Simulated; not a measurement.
# O4In2Cs2, Hartree-Fock: a self-consistent calculation at fixed positions

Program: an electronic-structure code (development build), plane waves with its own PAW datasets. The cell is a known structure type with other elements put in, at an estimated volume. It was generated, and needn't be a real material.

## Input

Lengths are in Å, energies in eV and positions fractional. Keys for the starting density, mixing and convergence are left out.

```yaml
crystal:
  lattice:
    - [0.0, 4.298334, 4.298334]
    - [4.298334, 0.0, 4.298334]
    - [4.298334, 4.298334, 0.0]
  atoms:
    - { symbol: O, position: [0.125, 0.125, 0.125] }
    - { symbol: O, position: [0.625, 0.125, 0.125] }
    - { symbol: O, position: [0.125, 0.125, 0.625] }
    - { symbol: O, position: [0.125, 0.625, 0.125] }
    - { symbol: In, position: [0.0, 0.0, 0.0] }
    - { symbol: In, position: [0.25, 0.25, 0.25] }
    - { symbol: Cs, position: [0.5, 0.5, 0.5] }
    - { symbol: Cs, position: [0.75, 0.75, 0.75] }
kpoints:
  mp_grid: { grid: [2, 2, 2], shift: [0, 0, 0] }
magnetization:
  spin_polarized: false
scf:
  occupations: { method: fermi_dirac, width: 0.0239 }
hamiltonian:
  pseudopotentials: { kind: paw }
  xc: hf
basis:
  ecutwfc: 420
```

## Result

The hybrid ran on the mesh above. Its free energy and density were then corrected to a 4×4×4 mesh, by adding the change that a PBE run showed between the two meshes.

- Free energy: -24527.1891 eV per cell, -3065.8986 eV per atom (its zero depends on the PAW datasets)
- Valence electrons: 68
- k-points at the start of the run: 3
- Spin: not polarised

Electrons near each atom are the smooth valence density's integral over a sphere (radii in Å: O 0.95, In 1.40, Cs 1.40). The spheres may overlap, only waves up to 11 Å⁻¹ are summed, and the values aren't ionic charges.

| Atom | Electrons |
|---|---|
| O 1 | 5.97 |
| O 2 | 5.97 |
| O 3 | 5.97 |
| O 4 | 5.97 |
| In 5 | 12.88 |
| In 6 | 12.88 |
| Cs 7 | 6.67 |
| Cs 8 | 6.67 |

Long-wave Fourier components of the smooth valence density, as the integral over the cell of the density times exp(-iG·r), in electrons:

| h k l | d, Å | Re | Im |
|---|---|---|---|
| 0 0 1 | 4.963 | 12.6 | -12.6 |
| 0 1 0 | 4.963 | 12.6 | -12.6 |
| 1 0 0 | 4.963 | 12.6 | -12.6 |
| 1 1 1 | 4.963 | 12.6 | 12.6 |
| 0 1 -1 | 3.039 | 21.2 | 0.00 |
| 1 0 -1 | 3.039 | 21.2 | 0.00 |
| 1 1 2 | 3.039 | 21.2 | 0.00 |
| 1 2 1 | 3.039 | 21.2 | 0.00 |
| 1 -1 0 | 3.039 | 21.2 | 0.00 |
| 2 1 1 | 3.039 | 21.2 | 0.00 |
| 0 1 2 | 2.592 | -1.42 | -1.42 |
| 0 2 1 | 2.592 | -1.42 | -1.42 |
| 1 0 2 | 2.592 | -1.42 | -1.42 |
| 1 1 -1 | 2.592 | -1.42 | 1.42 |

This state isn't known to be the ground state.
